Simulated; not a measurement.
# RbLuH2, PBE: a self-consistent calculation at fixed positions

Program: an electronic-structure code (development build), plane waves with its own PAW datasets. The cell is a known structure type with other elements put in, at an estimated volume. It was generated, and needn't be a real material.

## Input

Lengths are in Å, energies in eV and positions fractional. Keys for the starting density, mixing and convergence are left out.

```yaml
crystal:
  lattice:
    - [3.366118, 0.0, 0.0]
    - [-1.683059, 2.915147, 0.0]
    - [0.0, -1.943428, 6.319718]
  atoms:
    - { symbol: Rb, position: [0.0, 0.0, 0.0] }
    - { symbol: Lu, position: [0.5, 0.0, 0.5] }
    - { symbol: H, position: [0.223, 0.446, 0.669] }
    - { symbol: H, position: [0.777, 0.554, 0.331] }
kpoints:
  mp_grid: { grid: [6, 6, 3], shift: [0.0, 0.0, 0.0] }
magnetization:
  spin_polarized: false
scf:
  occupations: { method: gaussian, width: 0.0923 }
  lower_state_search: "off"
hamiltonian:
  pseudopotentials: { kind: paw }
  xc: pbe
basis:
  ecutwfc: 420
```

## Result

- Free energy: -18031.3426 eV per cell, -4507.8357 eV per atom (its zero depends on the PAW datasets)
- Energy extrapolated to zero smearing: -18031.3364 eV per cell
- Valence electrons: 36
- k-points at the start of the run: 34
- Spin: not polarised

Electrons near each atom are the smooth valence density's integral over a sphere (radii in Å: Rb 1.40, Lu 1.40, H 0.66). The spheres may overlap, only waves up to 11 Å⁻¹ are summed, and the values aren't ionic charges.

| Atom | Electrons |
|---|---|
| Rb 1 | 7.59 |
| Lu 2 | 23.01 |
| H 3 | 0.67 |
| H 4 | 0.67 |

Long-wave Fourier components of the smooth valence density, as its integral over the cell times exp(-iG·r), in electrons:

| h k l | d, Å | Re | Im |
|---|---|---|---|
| 0 0 1 | 6.320 | -16.3 | 0.00 |
| 0 0 2 | 3.160 | 21.3 | 0.00 |
| 1 0 0 | 2.881 | -12.5 | 0.00 |
| 1 -1 0 | 2.881 | -12.5 | 0.00 |
| 0 1 -1 | 2.881 | -12.5 | 0.00 |
| 1 0 -1 | 2.786 | 18.8 | 0.00 |
| 0 1 0 | 2.786 | 18.8 | 0.00 |
| 1 -1 1 | 2.786 | 18.8 | 0.00 |
| 0 1 -2 | 2.483 | 19.2 | 0.00 |
| 1 0 1 | 2.483 | 19.2 | 0.00 |
| 1 -1 -1 | 2.483 | 19.2 | 0.00 |
| 1 0 -2 | 2.311 | -10.9 | 0.00 |
| 1 -1 2 | 2.311 | -10.9 | 0.00 |
| 0 1 1 | 2.311 | -10.9 | 0.00 |

This state isn't known to be the ground state.
